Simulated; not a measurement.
# Ce2Pr2Sb5, r2SCAN: a self-consistent calculation at fixed positions

Program: an electronic-structure code (development build), plane waves with its own PAW datasets. The cell is a crystal's, with a point defect. It was generated, and needn't be a real material.

## Input

Lengths are in Å, energies in eV and positions fractional. Keys for the starting density, mixing and convergence are left out.

```yaml
crystal:
  lattice:
    - [7.177956, -0.00951, -0.033777]
    - [-3.597214, 6.139942, 0.045418]
    - [-0.031427, 0.030652, 6.494916]
  atoms:
    - { symbol: Ce, position: [0.345547, 0.672465, 0.755178] }
    - { symbol: Ce, position: [0.649967, 0.320504, 0.247939] }
    - { symbol: Pr, position: [0.999965, 0.990112, 0.008944] }
    - { symbol: Pr, position: [0.992195, 0.001868, 0.500844] }
    - { symbol: Sb, position: [0.805521, 0.195067, 0.74838] }
    - { symbol: Sb, position: [0.617599, 0.807268, 0.252903] }
    - { symbol: Sb, position: [0.810929, 0.614645, 0.749497] }
    - { symbol: Sb, position: [0.18373, 0.813086, 0.240176] }
    - { symbol: Sb, position: [0.388625, 0.196085, 0.745688] }
kpoints:
  mp_grid: { grid: [3, 3, 3], shift: [0.5, 0.0, 0.0] }
magnetization:
  spin_polarized: false
scf:
  occupations: { method: fermi_dirac }
  lower_state_search: standard
hamiltonian:
  pseudopotentials: { kind: paw }
  xc: r2scan
basis:
  ecutwfc: 500
```

## Result

- Free energy: -59574.2576 eV per cell, -6619.3620 eV per atom (its zero depends on the PAW datasets)
- Energy extrapolated to zero smearing: -59573.7405 eV per cell
- Valence electrons: 125
- k-points at the start of the run: 14
- Spin: not polarised

Electrons near each atom are the smooth valence density's integral over a sphere (radii in Å: Ce 1.40, Pr 1.40, Sb 1.40). The spheres may overlap, only waves up to 11 Å⁻¹ are summed, and the values aren't ionic charges.

| Atom | Electrons |
|---|---|
| Ce 1 | 9.16 |
| Ce 2 | 9.16 |
| Pr 3 | 10.76 |
| Pr 4 | 10.72 |
| Sb 5 | 13.25 |
| Sb 6 | 13.26 |
| Sb 7 | 13.27 |
| Sb 8 | 13.28 |
| Sb 9 | 13.25 |

Long-wave Fourier components of the smooth valence density, as its integral over the cell times exp(-iG·r), in electrons:

| h k l | d, Å | Re | Im |
|---|---|---|---|
| 0 0 1 | 6.495 | 0.46 | 12.6 |
| 1 -1 0 | 6.202 | 6.90 | -13.5 |
| 1 0 0 | 6.189 | 5.20 | 13.2 |
| 0 1 0 | 6.135 | 21.1 | 8.75 |
| 1 -1 -1 | 4.515 | -4.34 | -3.88 |
| 1 0 -1 | 4.488 | 5.27 | -4.42 |
| 0 1 1 | 4.481 | 22.4 | -8.52 |
| 1 0 1 | 4.472 | -4.39 | 1.85 |
| 1 -1 1 | 4.457 | 2.84 | 1.03 |
| 0 1 -1 | 4.439 | -22.6 | 11.7 |
| 2 -1 0 | 3.589 | -1.07 | -1.28 |
| 1 -2 0 | 3.558 | 18.6 | 2.55 |
| 1 1 0 | 3.550 | 18.7 | -2.58 |
| 0 0 2 | 3.247 | -45.1 | -2.16 |

This state isn't known to be the ground state.
